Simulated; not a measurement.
# TiCl4Tl2, r2SCAN: a self-consistent calculation at fixed positions

Program: an electronic-structure code (development build), plane waves with its own PAW datasets. The cell is a known structure type with other elements put in, at an estimated volume. It was generated, and needn't be a real material.

## Input

Lengths are in Å, energies in eV and positions fractional. Keys for the starting density, mixing and convergence are left out.

```yaml
crystal:
  lattice:
    - [7.1017147, 0.0, 0.0]
    - [0.0, 7.1017147, 0.0]
    - [0.0, 0.0, 4.24536449]
  atoms:
    - { symbol: Ti, position: [0.0, 0.0, 0.0] }
    - { symbol: Cl, position: [0.2278, 0.2278, 0.0] }
    - { symbol: Cl, position: [0.7722, 0.2278, 0.0] }
    - { symbol: Cl, position: [0.7722, 0.7722, 0.0] }
    - { symbol: Cl, position: [0.2278, 0.7722, 0.0] }
    - { symbol: Tl, position: [0.0, 0.5, 0.5] }
    - { symbol: Tl, position: [0.5, 0.0, 0.5] }
kpoints:
  mp_grid: { grid: [3, 3, 4], shift: [0.0, 0.0, 0.5] }
magnetization:
  spin_polarized: false
scf:
  occupations: { method: gaussian, width: 0.0233 }
  lower_state_search: "off"
hamiltonian:
  pseudopotentials: { kind: paw }
  xc: r2scan
basis:
  ecutwfc: 500
```

## Result

- Free energy: -29764.2166 eV per cell, -4252.0309 eV per atom (its zero depends on the PAW datasets)
- Energy extrapolated to zero smearing: -29764.2145 eV per cell
- Valence electrons: 66
- k-points at the start of the run: 6
- Spin: not polarised

Electrons near each atom are the smooth valence density's integral over a sphere (radii in Å: Ti 1.40, Cl 1.28, Tl 1.40). The spheres may overlap, only waves up to 11 Å⁻¹ are summed, and the values aren't ionic charges.

| Atom | Electrons |
|---|---|
| Ti 1 | 11.06 |
| Cl 2 | 6.28 |
| Cl 3 | 6.28 |
| Cl 4 | 6.28 |
| Cl 5 | 6.28 |
| Tl 6 | 11.13 |
| Tl 7 | 11.13 |

Long-wave Fourier components of the smooth valence density, as its integral over the cell times exp(-iG·r), in electrons:

| h k l | d, Å | Re | Im |
|---|---|---|---|
| 0 1 0 | 7.102 | 14.2 | 0.00 |
| 1 0 0 | 7.102 | 14.2 | 0.00 |
| 1 1 0 | 5.022 | -9.90 | 0.00 |
| 1 -1 0 | 5.022 | -9.90 | 0.00 |
| 0 0 1 | 4.245 | 10.7 | 0.00 |
| 0 1 1 | 3.644 | 10.6 | 0.00 |
| 0 1 -1 | 3.644 | 10.6 | 0.00 |
| 1 0 1 | 3.644 | 10.6 | 0.00 |
| 1 0 -1 | 3.644 | 10.6 | 0.00 |
| 0 2 0 | 3.551 | 7.79 | 0.00 |
| 2 0 0 | 3.551 | 7.79 | 0.00 |
| 1 1 1 | 3.242 | 22.8 | 0.00 |
| 1 1 -1 | 3.242 | 22.8 | 0.00 |
| 1 -1 1 | 3.242 | 22.8 | 0.00 |

This state isn't known to be the ground state.
